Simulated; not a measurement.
# O4Ag2K2Na4, a composed functional: a self-consistent calculation at fixed positions

Program: an electronic-structure code (development build), plane waves with its own PAW datasets. The cell is a known structure type with other elements put in, at an estimated volume, with no exact symmetry. It was generated, and needn't be a real material.

## Input

Lengths are in Å, energies in eV and positions fractional. Keys for the starting density, mixing and convergence are left out.

```yaml
crystal:
  lattice:
    - [10.19651571, 0.04279397, -0.02495435]
    - [0.02283227, 5.45756432, 0.02338469]
    - [-0.00973251, 0.0170941, 3.99289274]
  atoms:
    - { symbol: O, position: [0.138945, 0.750443, 0.02933] }
    - { symbol: O, position: [0.85271, 0.231243, 0.002983] }
    - { symbol: O, position: [0.649617, 0.748227, 0.462347] }
    - { symbol: O, position: [0.356208, 0.283299, 0.48714] }
    - { symbol: Ag, position: [0.000608, 0.99103, 0.967195] }
    - { symbol: Ag, position: [0.498361, 0.488065, 0.506062] }
    - { symbol: K, position: [0.999634, 0.515873, 0.488286] }
    - { symbol: K, position: [0.48885, 0.989903, 0.979797] }
    - { symbol: Na, position: [0.276061, 0.396288, 0.983868] }
    - { symbol: Na, position: [0.742843, 0.60719, 0.985227] }
    - { symbol: Na, position: [0.756687, 0.102596, 0.474974] }
    - { symbol: Na, position: [0.246841, 0.887305, 0.476463] }
kpoints:
  mp_grid: { grid: [2, 4, 5], shift: [0.5, 0.5, 0.0] }
magnetization:
  spin_polarized: false
scf:
  occupations: { method: fermi_dirac }
  lower_state_search: "off"
hamiltonian:
  pseudopotentials: { kind: paw }
  xc: { exchange: { b88: 0.5, rpbe: 0.5 }, correlation: vwn5 }
basis:
  ecutwfc: 420
```

## Result

- Free energy: -26752.9938 eV per cell, -2229.4162 eV per atom (its zero depends on the PAW datasets)
- Energy extrapolated to zero smearing: -26752.9938 eV per cell
- Valence electrons: 116
- k-points at the start of the run: 20
- Spin: not polarised

Electrons near each atom are the smooth valence density's integral over a sphere (radii in Å: O 0.95, Ag 1.40, K 1.40, Na 1.40). The spheres may overlap, only waves up to 11 Å⁻¹ are summed, and the values aren't ionic charges.

| Atom | Electrons |
|---|---|
| O 1 | 5.67 |
| O 2 | 5.64 |
| O 3 | 5.61 |
| O 4 | 5.73 |
| Ag 5 | 18.43 |
| Ag 6 | 18.51 |
| K 7 | 7.89 |
| K 8 | 7.88 |
| Na 9 | 8.45 |
| Na 10 | 8.39 |
| Na 11 | 8.43 |
| Na 12 | 8.35 |

Long-wave Fourier components of the smooth valence density, as its integral over the cell times exp(-iG·r), in electrons:

| h k l | d, Å | Re | Im |
|---|---|---|---|
| 1 0 0 | 10.196 | -0.98 | -0.33 |
| 0 1 0 | 5.457 | -0.68 | 1.59 |
| 2 0 0 | 5.098 | 10.1 | 3.31 |
| 1 1 0 | 4.828 | 21.2 | 4.45 |
| 1 -1 0 | 4.795 | 20.8 | -1.74 |
| 0 0 1 | 3.993 | -0.17 | 0.41 |
| 2 1 0 | 3.741 | 22.4 | -0.97 |
| 1 0 -1 | 3.724 | 27.0 | -1.32 |
| 1 0 1 | 3.712 | 27.4 | 1.28 |
| 2 -1 0 | 3.710 | -22.5 | -1.23 |
| 3 0 0 | 3.399 | 3.35 | -3.66 |
| 0 1 1 | 3.236 | 18.5 | 1.96 |
| 0 1 -1 | 3.209 | 15.4 | 0.60 |
| 2 0 -1 | 3.151 | 1.94 | -3.48 |

This state isn't known to be the ground state.
